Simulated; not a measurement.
# Ag2YIn, a composed functional: a self-consistent calculation at fixed positions

Program: an electronic-structure code (development build), plane waves with its own PAW datasets. The cell is strained, with displaced atoms. It was generated, and needn't be a real material.

## Input

Lengths are in Å, energies in eV and positions fractional. Keys for the starting density, mixing and convergence are left out.

```yaml
crystal:
  lattice:
    - [0.135721, 3.588272, 3.442818]
    - [3.554371, 0.023574, 3.554965]
    - [3.431652, 3.577699, 0.146293]
  atoms:
    - { symbol: Ag, position: [0.316448, 0.263025, 0.208585] }
    - { symbol: Ag, position: [0.772767, 0.787989, 0.695783] }
    - { symbol: "Y", position: [0.501988, 0.452635, 0.538031] }
    - { symbol: In, position: [0.090854, 0.967291, 0.953253] }
kpoints:
  mp_grid: { grid: [3, 3, 3], shift: [0, 0, 0] }
magnetization:
  spin_polarized: false
scf:
  occupations: { method: fermi_dirac, width: 0.0311 }
hamiltonian:
  pseudopotentials: { kind: paw }
  xc:
    exchange: hjs_pbesol
    correlation: pbesol
    exx: { coeff: 0.191, omega: 0.265 }
basis:
  ecutwfc: 420
```

## Result

The hybrid ran on the mesh above. Its free energy and density were then corrected to a 5×5×5 mesh, by adding the change that a PBEsol run showed between the two meshes.

- Free energy: -24430.3769 eV per cell, -6107.5942 eV per atom (its zero depends on the PAW datasets)
- Valence electrons: 62
- k-points at the start of the run: 14
- Spin: not polarised

Electrons near each atom are the smooth valence density's integral over a sphere (radii in Å: Ag 1.40, Y 1.40, In 1.40). The spheres may overlap, only waves up to 11 Å⁻¹ are summed, and the values aren't ionic charges.

| Atom | Electrons |
|---|---|
| Ag 1 | 18.19 |
| Ag 2 | 18.21 |
| Y 3 | 8.93 |
| In 4 | 11.55 |

Long-wave Fourier components of the smooth valence density, as the integral over the cell of the density times exp(-iG·r), in electrons:

| h k l | d, Å | Re | Im |
|---|---|---|---|
| 1 1 1 | 4.129 | 5.41 | -1.44 |
| 0 1 0 | 4.093 | 4.92 | -0.52 |
| 1 0 0 | 3.912 | -2.87 | -3.80 |
| 0 0 1 | 3.896 | 1.16 | 3.94 |
| 1 0 1 | 3.571 | -13.4 | -4.52 |
| 1 1 0 | 3.418 | -11.3 | 10.4 |
| 0 1 1 | 3.418 | -13.9 | 0.54 |
| 1 2 1 | 2.513 | 30.8 | -4.24 |
| 2 1 1 | 2.481 | 28.1 | -12.1 |
| 1 1 2 | 2.473 | 30.9 | 4.00 |
| 1 -1 0 | 2.465 | 28.9 | -8.03 |
| 0 1 -1 | 2.458 | 28.4 | -7.92 |
| 1 0 -1 | 2.331 | 24.1 | -14.5 |
| 2 1 2 | 2.159 | -3.28 | -0.52 |

This state isn't known to be the ground state.
